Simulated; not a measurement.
# Sn2Si4O12Br2, PBE: a self-consistent calculation at fixed positions

Program: an electronic-structure code (development build), plane waves with its own PAW datasets. The cell is disordered. It was generated, and needn't be a real material.

## Input

Lengths are in Å, energies in eV and positions fractional. Keys for the starting density, mixing and convergence are left out.

```yaml
crystal:
  lattice:
    - [6.652955, 0.240051, 0.49811]
    - [0.627263, 5.875421, -0.628784]
    - [-0.183993, 0.355468, 6.67117]
  atoms:
    - { symbol: Sn, position: [0.419019, 0.010298, 0.263863] }
    - { symbol: Sn, position: [0.953637, 0.350791, 0.303489] }
    - { symbol: Si, position: [0.859637, 0.711939, 0.88149] }
    - { symbol: Si, position: [0.17188, 0.477919, 0.644185] }
    - { symbol: Si, position: [0.22844, 0.017754, 0.658647] }
    - { symbol: Si, position: [0.231397, 0.533417, 0.035067] }
    - { symbol: O, position: [0.538478, 0.67605, 0.014555] }
    - { symbol: O, position: [0.059617, 0.899157, 0.090877] }
    - { symbol: O, position: [0.894257, 0.710714, 0.534089] }
    - { symbol: O, position: [0.621615, 0.638225, 0.465935] }
    - { symbol: O, position: [0.893254, 0.053514, 0.55109] }
    - { symbol: O, position: [0.587258, 0.363513, 0.21218] }
    - { symbol: O, position: [0.796142, 0.875252, 0.236677] }
    - { symbol: O, position: [0.191975, 0.15374, 0.992497] }
    - { symbol: O, position: [0.521894, 0.786499, 0.735723] }
    - { symbol: O, position: [0.345719, 0.610422, 0.372581] }
    - { symbol: O, position: [0.102983, 0.847943, 0.37795] }
    - { symbol: O, position: [0.481063, 0.0914, 0.887193] }
    - { symbol: Br, position: [0.85813, 0.252456, 0.879427] }
    - { symbol: Br, position: [0.566167, 0.280396, 0.592731] }
kpoints:
  mp_grid: { grid: [3, 3, 3], shift: [0.5, 0.5, 0.0] }
magnetization:
  spin_polarized: false
scf:
  occupations: { method: gaussian, width: 0.2459 }
  lower_state_search: "off"
hamiltonian:
  pseudopotentials: { kind: paw }
  xc: pbe
basis:
  ecutwfc: 420
```

## Result

- Free energy: -26922.9581 eV per cell, -1346.1479 eV per atom (its zero depends on the PAW datasets)
- Energy extrapolated to zero smearing: -26922.7624 eV per cell
- Valence electrons: 130
- k-points at the start of the run: 14
- Spin: not polarised

Electrons near each atom are the smooth valence density's integral over a sphere (radii in Å: Sn 1.40, Si 1.40, O 0.95, Br 1.40). The spheres may overlap, only waves up to 11 Å⁻¹ are summed, and the values aren't ionic charges.

| Atom | Electrons |
|---|---|
| Sn 1 | 11.93 |
| Sn 2 | 11.95 |
| Si 3 | 2.75 |
| Si 4 | 2.97 |
| Si 5 | 2.84 |
| Si 6 | 2.81 |
| O 7 | 5.34 |
| O 8 | 5.35 |
| O 9 | 5.34 |
| O 10 | 5.25 |
| O 11 | 5.36 |
| O 12 | 5.32 |
| O 13 | 5.30 |
| O 14 | 5.41 |
| O 15 | 5.27 |
| O 16 | 5.34 |
| O 17 | 5.32 |
| O 18 | 5.33 |
| Br 19 | 6.02 |
| Br 20 | 5.97 |

Long-wave Fourier components of the smooth valence density, as its integral over the cell times exp(-iG·r), in electrons:

| h k l | d, Å | Re | Im |
|---|---|---|---|
| 0 0 1 | 6.662 | -6.79 | -21.5 |
| 1 0 0 | 6.606 | -3.18 | 3.59 |
| 0 1 0 | 5.878 | 10.8 | 3.00 |
| 1 0 1 | 4.830 | -8.66 | -11.4 |
| 1 1 0 | 4.722 | -0.27 | -12.8 |
| 1 0 -1 | 4.563 | -1.61 | -2.88 |
| 0 1 -1 | 4.552 | 6.09 | -6.87 |
| 0 1 1 | 4.276 | 7.54 | -7.68 |
| 1 -1 0 | 4.122 | 0.59 | -2.81 |
| 1 1 -1 | 3.870 | -1.78 | -3.38 |
| 1 1 1 | 3.834 | -8.34 | -8.08 |
| 1 -1 1 | 3.637 | -4.16 | 3.30 |
| 1 -1 -1 | 3.386 | 6.17 | -5.16 |
| 0 0 2 | 3.331 | -2.91 | 8.23 |

This state isn't known to be the ground state.
